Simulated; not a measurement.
# Ho2Se4Li2, PBE +U: a self-consistent calculation at fixed positions

Program: an electronic-structure code (development build), plane waves with its own PAW datasets. The cell is a known structure type with other elements put in, at an estimated volume. It was generated, and needn't be a real material.

## Input

Lengths are in Å, energies in eV and positions fractional. Keys for the starting density, mixing and convergence are left out.

```yaml
crystal:
  lattice:
    - [7.92821679, 0.0, 0.0]
    - [-1.9820542, 3.43302258, 0.0]
    - [0.0, -2.28867873, 6.56180766]
  atoms:
    - { symbol: Ho, position: [0.0, 0.0, 0.0], spin: 4.0 }
    - { symbol: Ho, position: [0.5, 0.0, 0.0], spin: -4.0 }
    - { symbol: Se, position: [0.1295, 0.518, 0.777] }
    - { symbol: Se, position: [0.6295, 0.518, 0.777] }
    - { symbol: Se, position: [0.3705, 0.482, 0.223] }
    - { symbol: Se, position: [0.8705, 0.482, 0.223] }
    - { symbol: Li, position: [0.25, 0.0, 0.5] }
    - { symbol: Li, position: [0.75, 0.0, 0.5] }
kpoints:
  mp_grid: { grid: [3, 6, 3], shift: [0.0, 0.5, 0.5] }
magnetization:
  spin_polarized: true
scf:
  occupations: { method: fermi_dirac }
hamiltonian:
  pseudopotentials: { kind: paw }
  xc: pbe
  hubbard:
    projectors: all-electron-ortho-atomic
    sites: [{ species: Ho, l: f, u_eff: 7.1 }]
basis:
  ecutwfc: 420
```

## Result

- Free energy: -44935.5695 eV per cell, -5616.9462 eV per atom (its zero depends on the PAW datasets)
- Energy extrapolated to zero smearing: -44935.5695 eV per cell
- Valence electrons: 112
- k-points at the start of the run: 27
- Spin: collinear
- Total spin moment of the cell: about 0.0 μB

Electrons near each atom are the smooth valence density's integral over a sphere (radii in Å: Ho 1.40, Se 1.40, Li 1.40). The spheres may overlap, only waves up to 11 Å⁻¹ are summed, and the values aren't ionic charges. The spin moments are the program's own, from other spheres that don't overlap.

| Atom | Electrons | Spin moment, μB |
|---|---|---|
| Ho 1 | 18.94 | 3.99 |
| Ho 2 | 18.94 | -3.99 |
| Se 3 | 15.24 | 0.00 |
| Se 4 | 15.24 | 0.00 |
| Se 5 | 15.24 | 0.00 |
| Se 6 | 15.24 | 0.00 |
| Li 7 | 2.38 | 0.00 |
| Li 8 | 2.38 | 0.00 |

Long-wave Fourier components of the smooth valence density, as its integral over the cell times exp(-iG·r), in electrons:

| h k l | d, Å | Re | Im |
|---|---|---|---|
| 0 0 1 | 6.562 | 42.1 | 0.00 |
| 2 -1 0 | 3.382 | 22.4 | 0.00 |
| 0 1 -1 | 3.382 | 22.4 | 0.00 |
| 2 0 0 | 3.382 | 22.4 | 0.00 |
| 0 0 2 | 3.281 | -11.4 | 0.00 |
| 2 -1 1 | 3.241 | -13.8 | 0.00 |
| 0 1 0 | 3.241 | -13.8 | 0.00 |
| 2 0 -1 | 3.241 | -13.8 | 0.00 |
| 0 1 -2 | 2.816 | 69.9 | 0.00 |
| 2 -1 -1 | 2.816 | 69.9 | 0.00 |
| 2 0 1 | 2.816 | 69.9 | 0.00 |
| 2 -1 2 | 2.587 | 9.55 | 0.00 |
| 0 1 1 | 2.587 | 9.55 | 0.00 |
| 2 0 -2 | 2.587 | 9.55 | 0.00 |

This state isn't known to be the ground state. An open f shell has many self-consistent states, and a run often ends in a higher one.
